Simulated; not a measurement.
# Ga16Pr7, a composed functional: a self-consistent calculation at fixed positions

Program: an electronic-structure code (development build), plane waves with its own PAW datasets. The cell is a crystal's, with a point defect. It was generated, and needn't be a real material.

## Input

Lengths are in Å, energies in eV and positions fractional. Keys for the starting density, mixing and convergence are left out.

```yaml
crystal:
  lattice:
    - [6.578721, 3.893419, 0.024687]
    - [-4.383597, 7.782998, -0.114018]
    - [0.081811, -0.084608, 8.687726]
  atoms:
    - { symbol: Ga, position: [0.153949, 0.239466, 0.249546] }
    - { symbol: Ga, position: [0.17095, 0.245798, 0.743577] }
    - { symbol: Ga, position: [0.140175, 0.736308, 0.248782] }
    - { symbol: Ga, position: [0.149057, 0.767002, 0.745104] }
    - { symbol: Ga, position: [0.685331, 0.011949, 0.255324] }
    - { symbol: Ga, position: [0.647567, 0.002636, 0.752808] }
    - { symbol: Ga, position: [0.67172, 0.509199, 0.224176] }
    - { symbol: Ga, position: [0.700523, 0.512044, 0.758132] }
    - { symbol: Ga, position: [0.317277, 0.002269, 0.247485] }
    - { symbol: Ga, position: [0.349752, 0.992951, 0.728787] }
    - { symbol: Ga, position: [0.332516, 0.524728, 0.275969] }
    - { symbol: Ga, position: [0.331519, 0.484595, 0.742407] }
    - { symbol: Ga, position: [0.836977, 0.255091, 0.229456] }
    - { symbol: Ga, position: [0.802902, 0.255883, 0.758895] }
    - { symbol: Ga, position: [0.816182, 0.743087, 0.245646] }
    - { symbol: Ga, position: [0.833417, 0.772728, 0.772393] }
    - { symbol: Pr, position: [0.011767, 0.010778, 0.992777] }
    - { symbol: Pr, position: [0.006172, 0.9994, 0.533598] }
    - { symbol: Pr, position: [0.981691, 0.479351, 0.979756] }
    - { symbol: Pr, position: [0.956181, 0.503737, 0.497573] }
    - { symbol: Pr, position: [0.499578, 0.257354, 0.514343] }
    - { symbol: Pr, position: [0.52333, 0.75622, 0.002063] }
    - { symbol: Pr, position: [0.531781, 0.767151, 0.479764] }
kpoints:
  mp_grid: { grid: [3, 2, 2], shift: [0.5, 0.5, 0.5] }
magnetization:
  spin_polarized: false
scf:
  occupations: { method: fermi_dirac, width: 0.1132 }
  lower_state_search: "off"
hamiltonian:
  pseudopotentials: { kind: paw }
  xc: { exchange: { slater: 0.64, rpw86: 0.36 }, correlation: pbe }
basis:
  ecutwfc: 420
```

## Result

- Free energy: -107146.5787 eV per cell, -4658.5469 eV per atom (its zero depends on the PAW datasets)
- Energy extrapolated to zero smearing: -107144.4535 eV per cell
- Valence electrons: 299
- k-points at the start of the run: 6
- Spin: not polarised

Electrons near each atom are the smooth valence density's integral over a sphere (radii in Å: Ga 1.40, Pr 1.40). The spheres may overlap, only waves up to 11 Å⁻¹ are summed, and the values aren't ionic charges.

| Atom | Electrons |
|---|---|
| Ga 1 | 12.00 |
| Ga 2 | 12.04 |
| Ga 3 | 12.03 |
| Ga 4 | 12.05 |
| Ga 5 | 11.99 |
| Ga 6 | 12.17 |
| Ga 7 | 12.10 |
| Ga 8 | 12.14 |
| Ga 9 | 11.95 |
| Ga 10 | 12.16 |
| Ga 11 | 11.95 |
| Ga 12 | 11.86 |
| Ga 13 | 12.08 |
| Ga 14 | 12.04 |
| Ga 15 | 12.20 |
| Ga 16 | 12.19 |
| Pr 17 | 10.33 |
| Pr 18 | 10.33 |
| Pr 19 | 10.36 |
| Pr 20 | 10.29 |
| Pr 21 | 10.31 |
| Pr 22 | 10.32 |
| Pr 23 | 10.35 |

Long-wave Fourier components of the smooth valence density, as its integral over the cell times exp(-iG·r), in electrons:

| h k l | d, Å | Re | Im |
|---|---|---|---|
| 0 1 0 | 8.928 | 3.23 | 10.9 |
| 0 0 1 | 8.685 | -9.20 | 3.79 |
| 1 0 0 | 7.643 | 14.2 | 11.7 |
| 0 1 -1 | 6.308 | -5.70 | 3.07 |
| 0 1 1 | 6.146 | 2.84 | 12.6 |
| 1 1 0 | 5.869 | -6.61 | -16.3 |
| 1 0 1 | 5.757 | 12.9 | 5.99 |
| 1 -1 0 | 5.745 | 2.00 | 2.26 |
| 1 0 -1 | 5.718 | 12.5 | 8.10 |
| 1 1 -1 | 4.890 | 7.24 | -9.86 |
| 1 -1 1 | 4.841 | 7.30 | 7.30 |
| 1 1 1 | 4.836 | -4.20 | -16.4 |
| 1 -1 -1 | 4.744 | -6.46 | 10.1 |
| 0 2 0 | 4.464 | 8.18 | 0.59 |

This state isn't known to be the ground state.
